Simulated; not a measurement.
# Cl4VTl3, RPBE: a self-consistent calculation at fixed positions

Program: an electronic-structure code (development build), plane waves with its own PAW datasets. The cell is a known structure type with other elements put in, at an estimated volume. It was generated, and needn't be a real material.

## Input

Lengths are in Å, energies in eV and positions fractional. Keys for the starting density, mixing and convergence are left out.

```yaml
crystal:
  lattice:
    - [-3.939822, 3.939822, 3.939822]
    - [3.939822, -3.939822, 3.939822]
    - [3.939822, 3.939822, -3.939822]
  atoms:
    - { symbol: Cl, position: [0.334, 0.334, 0.334] }
    - { symbol: Cl, position: [0.666, 0.0, 0.0] }
    - { symbol: Cl, position: [0.0, 0.0, 0.666] }
    - { symbol: Cl, position: [0.0, 0.666, 0.0] }
    - { symbol: V, position: [0.0, 0.0, 0.0] }
    - { symbol: Tl, position: [0.0, 0.5, 0.5] }
    - { symbol: Tl, position: [0.5, 0.0, 0.5] }
    - { symbol: Tl, position: [0.5, 0.5, 0.0] }
kpoints:
  mp_grid: { grid: [3, 3, 3], shift: [0.0, 0.0, 0.0] }
magnetization:
  spin_polarized: false
scf:
  occupations: { method: tetrahedron }
  lower_state_search: "off"
hamiltonian:
  pseudopotentials: { kind: paw }
  xc: rpbe
basis:
  ecutwfc: 420
```

## Result

- Free energy: -41631.8269 eV per cell, -5203.9784 eV per atom (its zero depends on the PAW datasets)
- Valence electrons: 80
- k-points at the start of the run: 4
- Spin: not polarised

Electrons near each atom are the smooth valence density's integral over a sphere (radii in Å: Cl 1.28, V 1.40, Tl 1.40). The spheres may overlap, only waves up to 11 Å⁻¹ are summed, and the values aren't ionic charges.

| Atom | Electrons |
|---|---|
| Cl 1 | 6.26 |
| Cl 2 | 6.26 |
| Cl 3 | 6.26 |
| Cl 4 | 6.26 |
| V 5 | 12.34 |
| Tl 6 | 11.14 |
| Tl 7 | 11.14 |
| Tl 8 | 11.14 |

Long-wave Fourier components of the smooth valence density, as its integral over the cell times exp(-iG·r), in electrons:

| h k l | d, Å | Re | Im |
|---|---|---|---|
| 0 0 1 | 5.572 | 6.34 | 0.00 |
| 0 1 0 | 5.572 | 6.34 | 0.00 |
| 0 1 -1 | 5.572 | 6.34 | 0.00 |
| 1 0 0 | 5.572 | 6.34 | 0.00 |
| 1 0 -1 | 5.572 | 6.34 | 0.00 |
| 1 -1 0 | 5.572 | 6.34 | 0.00 |
| 1 1 -1 | 3.940 | 26.4 | 0.00 |
| 1 -1 1 | 3.940 | 26.4 | 0.00 |
| 1 -1 -1 | 3.940 | 26.4 | 0.00 |
| 0 2 -1 | 3.217 | -0.57 | -10.1 |
| 1 1 0 | 3.217 | -0.57 | 10.1 |
| 1 1 -2 | 3.217 | -0.57 | 10.1 |
| 2 0 -1 | 3.217 | -0.57 | -10.1 |
| 0 1 1 | 3.217 | -0.57 | 10.1 |

This state isn't known to be the ground state.
